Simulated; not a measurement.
# SLu, a composed functional: a self-consistent calculation at fixed positions

Program: an electronic-structure code (development build), plane waves with its own PAW datasets. The cell is a known structure type with other elements put in, at an estimated volume. It was generated, and needn't be a real material.

## Input

Lengths are in Å, energies in eV and positions fractional. Keys for the starting density, mixing and convergence are left out.

```yaml
crystal:
  lattice:
    - [0.0, 2.672279, 2.672279]
    - [2.672279, 0.0, 2.672279]
    - [2.672279, 2.672279, 0.0]
  atoms:
    - { symbol: S, position: [0.5, 0.5, 0.5] }
    - { symbol: Lu, position: [0.0, 0.0, 0.0] }
kpoints:
  mp_grid: { grid: [4, 4, 4], shift: [0, 0, 0] }
magnetization:
  spin_polarized: false
scf:
  occupations: { method: fermi_dirac }
hamiltonian:
  pseudopotentials: { kind: paw }
  xc:
    exchange: pbe
    correlation: pbe
    exx: { coeff: 0.495, omega: 0.157 }
basis:
  ecutwfc: 420
```

## Result

The hybrid ran on the mesh above. Its free energy and density were then corrected to a 6×6×6 mesh, by adding the change that a PBE run showed between the two meshes.

- Free energy: -15639.4473 eV per cell, -7819.7236 eV per atom (its zero depends on the PAW datasets)
- Valence electrons: 31
- k-points at the start of the run: 8
- Spin: not polarised

Electrons near each atom are the smooth valence density's integral over a sphere (radii in Å: S 1.32, Lu 1.40). The spheres may overlap, only waves up to 11 Å⁻¹ are summed, and the values aren't ionic charges.

| Atom | Electrons |
|---|---|
| S 1 | 5.63 |
| Lu 2 | 22.98 |

Long-wave Fourier components of the smooth valence density, as its integral over the cell times exp(-iG·r), in electrons:

| h k l | d, Å | Re | Im |
|---|---|---|---|
| 0 0 1 | 3.086 | 14.7 | 0.00 |
| 0 1 0 | 3.086 | 14.7 | 0.00 |
| 1 0 0 | 3.086 | 14.7 | 0.00 |
| 1 1 1 | 3.086 | 14.7 | 0.00 |
| 0 1 1 | 2.672 | 18.1 | 0.00 |
| 1 0 1 | 2.672 | 18.1 | 0.00 |
| 1 1 0 | 2.672 | 18.1 | 0.00 |
| 0 1 -1 | 1.890 | 12.4 | 0.00 |
| 1 0 -1 | 1.890 | 12.4 | 0.00 |
| 1 1 2 | 1.890 | 12.4 | 0.00 |
| 1 2 1 | 1.890 | 12.4 | 0.00 |
| 1 -1 0 | 1.890 | 12.4 | 0.00 |
| 2 1 1 | 1.890 | 12.4 | 0.00 |
| 0 1 2 | 1.611 | 9.57 | 0.00 |

This state isn't known to be the ground state.
